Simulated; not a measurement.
# Cs2InNaF6, PBE: a self-consistent calculation at fixed positions

Program: an electronic-structure code (development build), plane waves with its own PAW datasets. The cell is a slab in vacuum. It was generated, and needn't be a real material.

## Input

Lengths are in Å, energies in eV and positions fractional. Keys for the starting density, mixing and convergence are left out.

```yaml
crystal:
  lattice:
    - [8.946987, 0.0, 0.0]
    - [0.041962, 6.367401, 0.0]
    - [0.0, 0.0, 20.28905217]
  atoms:
    - { symbol: Cs, position: [0.632867, 0.896009, 0.54213835] }
    - { symbol: Cs, position: [0.134615, 0.889892, 0.54033325] }
    - { symbol: In, position: [0.388417, 0.381413, 0.54271107] }
    - { symbol: Na, position: [0.885572, 0.384267, 0.53997196] }
    - { symbol: F, position: [0.618515, 0.385815, 0.53756136] }
    - { symbol: F, position: [0.384693, 0.614203, 0.46772818] }
    - { symbol: F, position: [0.156121, 0.382508, 0.54076746] }
    - { symbol: F, position: [0.886664, 0.65777, 0.45747895] }
    - { symbol: F, position: [0.88144, 0.115863, 0.45728894] }
    - { symbol: F, position: [0.387367, 0.156375, 0.4702164] }
kpoints:
  mp_grid: { grid: [2, 3, 1], shift: [0.0, 0.0, 0.0] }
magnetization:
  spin_polarized: false
scf:
  occupations: { method: fermi_dirac }
hamiltonian:
  pseudopotentials: { kind: paw }
  xc: pbe
basis:
  ecutwfc: 420
efield:
  axis: 3
  dipole_correction: true
```

## Result

- Free energy: -23278.6749 eV per cell, -2327.8675 eV per atom (its zero depends on the PAW datasets)
- Energy extrapolated to zero smearing: -23278.5596 eV per cell
- Valence electrons: 82
- k-points at the start of the run: 4
- Spin: not polarised

Electrons near each atom are the smooth valence density's integral over a sphere (radii in Å: Cs 1.40, In 1.40, Na 1.40, F 0.96). The spheres may overlap, only waves up to 11 Å⁻¹ are summed, and the values aren't ionic charges.

| Atom | Electrons |
|---|---|
| Cs 1 | 6.66 |
| Cs 2 | 6.66 |
| In 3 | 11.55 |
| Na 4 | 8.22 |
| F 5 | 6.66 |
| F 6 | 6.62 |
| F 7 | 6.66 |
| F 8 | 6.53 |
| F 9 | 6.53 |
| F 10 | 6.64 |

Long-wave Fourier components of the smooth valence density, as its integral over the cell times exp(-iG·r), in electrons:

| h k l | d, Å | Re | Im |
|---|---|---|---|
| 0 0 1 | 20.289 | -78.6 | 6.54 |
| 0 0 2 | 10.145 | 68.8 | -11.8 |
| 1 0 0 | 8.947 | -4.06 | -3.03 |
| 1 0 1 | 8.186 | 5.69 | 1.07 |
| 1 0 -1 | 8.186 | 2.27 | 4.85 |
| 0 0 3 | 6.763 | -54.5 | 15.0 |
| 1 0 2 | 6.710 | -6.84 | 0.58 |
| 1 0 -2 | 6.710 | -0.71 | -6.16 |
| 0 1 0 | 6.367 | -13.8 | -13.5 |
| 0 1 1 | 6.075 | 16.9 | 9.68 |
| 0 1 -1 | 6.075 | 9.88 | 16.6 |
| 1 0 3 | 5.395 | 7.37 | -1.57 |
| 1 0 -3 | 5.395 | -0.26 | 6.77 |
| 0 1 2 | 5.393 | -19.0 | -5.24 |

This state isn't known to be the ground state.
